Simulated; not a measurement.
# BiIn2Co2Cr4S8, PBE: a self-consistent calculation at fixed positions

Program: an electronic-structure code (development build), plane waves with its own PAW datasets. The cell is a stack of two films. It was generated, and needn't be a real material.

## Input

Lengths are in Å, energies in eV and positions fractional. Keys for the starting density, mixing and convergence are left out.

```yaml
crystal:
  lattice:
    - [6.939467, -0.057828, -0.008982]
    - [3.522954, -6.634583, 0.011603]
    - [-0.010544, -0.020528, 7.908543]
  atoms:
    - { symbol: Bi, position: [0.660077, 0.656833, 0.123377] }
    - { symbol: In, position: [0.447251, 0.417878, 0.056665] }
    - { symbol: In, position: [0.86982, 0.886608, 0.172151] }
    - { symbol: Co, position: [0.477815, 0.116256, 0.644686] }
    - { symbol: Co, position: [0.825616, 0.460475, 0.810952] }
    - { symbol: Cr, position: [0.994972, 0.606253, 0.37974] }
    - { symbol: Cr, position: [0.489714, 0.614784, 0.371388] }
    - { symbol: Cr, position: [0.994769, 0.121341, 0.391466] }
    - { symbol: Cr, position: [0.152515, 0.781052, 0.731583] }
    - { symbol: S, position: [0.004018, 0.627541, 0.904473] }
    - { symbol: S, position: [0.840437, 0.939321, 0.559109] }
    - { symbol: S, position: [0.999444, 0.096277, 0.90728] }
    - { symbol: S, position: [0.473362, 0.123346, 0.918657] }
    - { symbol: S, position: [0.46839, 0.630501, 0.907615] }
    - { symbol: S, position: [0.311076, 0.945558, 0.542013] }
    - { symbol: S, position: [0.821112, 0.450846, 0.53629] }
    - { symbol: S, position: [0.317496, 0.463329, 0.561336] }
kpoints:
  mp_grid: { grid: [3, 3, 3], shift: [0.0, 0.0, 0.5] }
magnetization:
  spin_polarized: false
scf:
  occupations: { method: fermi_dirac }
  lower_state_search: "off"
hamiltonian:
  pseudopotentials: { kind: paw }
  xc: pbe
basis:
  ecutwfc: 420
```

## Result

- Free energy: -54564.0791 eV per cell, -3209.6517 eV per atom (its zero depends on the PAW datasets)
- Energy extrapolated to zero smearing: -54563.6297 eV per cell
- Valence electrons: 179
- k-points at the start of the run: 14
- Spin: not polarised

Electrons near each atom are the smooth valence density's integral over a sphere (radii in Å: Bi 1.40, In 1.40, Co 1.39, Cr 1.40, S 1.32). The spheres may overlap, only waves up to 11 Å⁻¹ are summed, and the values aren't ionic charges.

| Atom | Electrons |
|---|---|
| Bi 1 | 13.26 |
| In 2 | 11.90 |
| In 3 | 11.52 |
| Co 4 | 16.69 |
| Co 5 | 16.72 |
| Cr 6 | 13.19 |
| Cr 7 | 13.29 |
| Cr 8 | 13.07 |
| Cr 9 | 13.43 |
| S 10 | 5.38 |
| S 11 | 5.32 |
| S 12 | 5.09 |
| S 13 | 5.31 |
| S 14 | 6.01 |
| S 15 | 5.40 |
| S 16 | 5.45 |
| S 17 | 5.29 |

Long-wave Fourier components of the smooth valence density, as its integral over the cell times exp(-iG·r), in electrons:

| h k l | d, Å | Re | Im |
|---|---|---|---|
| 0 0 1 | 7.908 | -10.1 | 8.28 |
| 0 1 0 | 6.605 | -19.2 | 19.7 |
| 1 1 0 | 6.185 | 8.43 | -1.32 |
| 1 0 0 | 6.102 | 2.83 | 14.2 |
| 0 1 1 | 5.082 | 0.93 | 10.0 |
| 0 1 -1 | 5.057 | -30.0 | -1.95 |
| 1 1 -1 | 4.872 | 1.62 | 7.12 |
| 1 1 1 | 4.872 | 1.58 | -6.14 |
| 1 0 -1 | 4.842 | -21.7 | 16.7 |
| 1 0 1 | 4.820 | 2.53 | 9.90 |
| 0 0 2 | 3.954 | -1.52 | 7.24 |
| 1 2 0 | 3.746 | -2.49 | 27.2 |
| 1 -1 0 | 3.691 | 9.03 | -21.9 |
| 2 1 0 | 3.469 | 22.3 | -14.7 |

This state isn't known to be the ground state.
